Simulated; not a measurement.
# Co2AlSi2, a composed functional: a self-consistent calculation at fixed positions

Program: an electronic-structure code (development build), plane waves with its own PAW datasets. The cell is a known structure type with other elements put in, at an estimated volume. It was generated, and needn't be a real material.

## Input

Lengths are in Å, energies in eV and positions fractional. Keys for the starting density, mixing and convergence are left out.

```yaml
crystal:
  lattice:
    - [3.162952, 0.0, 0.0]
    - [1.581476, -5.982238, 0.0]
    - [0.0, 0.0, -3.13607]
  atoms:
    - { symbol: Co, position: [0.14491, 0.71018, 0.0] }
    - { symbol: Co, position: [0.85509, 0.28982, 0.0] }
    - { symbol: Al, position: [0.5, 0.0, 0.5] }
    - { symbol: Si, position: [0.2937, 0.4126, 0.5] }
    - { symbol: Si, position: [0.7063, 0.5874, 0.5] }
kpoints:
  mp_grid: { grid: [4, 2, 4], shift: [0, 0, 0] }
magnetization:
  spin_polarized: false
scf:
  occupations: { method: fermi_dirac }
hamiltonian:
  pseudopotentials: { kind: paw }
  xc:
    exchange: hjs_pbesol
    correlation: pbesol
    exx: { coeff: 0.335, omega: 0.213 }
basis:
  ecutwfc: 420
```

## Result

The hybrid ran on the mesh above. Its free energy and density were then corrected to a 6×3×6 mesh, by adding the change that a PBEsol run showed between the two meshes.

- Free energy: -11987.7402 eV per cell, -2397.5480 eV per atom (its zero depends on the PAW datasets)
- Valence electrons: 45
- k-points at the start of the run: 18
- Spin: not polarised

Electrons near each atom are the smooth valence density's integral over a sphere (radii in Å: Co 1.39, Al 1.40, Si 1.40). The spheres may overlap, only waves up to 11 Å⁻¹ are summed, and the values aren't ionic charges.

| Atom | Electrons |
|---|---|
| Co 1 | 17.31 |
| Co 2 | 17.31 |
| Al 3 | 2.06 |
| Si 4 | 4.93 |
| Si 5 | 4.93 |

Long-wave Fourier components of the smooth valence density, as its integral over the cell times exp(-iG·r), in electrons:

| h k l | d, Å | Re | Im |
|---|---|---|---|
| 0 1 0 | 5.982 | -10.8 | 0.00 |
| 0 0 1 | 3.136 | 22.9 | 0.00 |
| 1 0 0 | 3.058 | 14.6 | 0.00 |
| 1 1 0 | 3.058 | 14.6 | 0.00 |
| 0 2 0 | 2.991 | -20.7 | 0.00 |
| 0 1 1 | 2.777 | -4.77 | 0.00 |
| 0 1 -1 | 2.777 | -4.77 | 0.00 |
| 1 2 0 | 2.478 | -20.2 | 0.00 |
| 1 -1 0 | 2.478 | -20.2 | 0.00 |
| 1 0 1 | 2.189 | 12.7 | 0.00 |
| 1 0 -1 | 2.189 | 12.7 | 0.00 |
| 1 1 1 | 2.189 | 12.7 | 0.00 |
| 1 1 -1 | 2.189 | 12.7 | 0.00 |
| 0 2 1 | 2.164 | -18.2 | 0.00 |

This state isn't known to be the ground state.
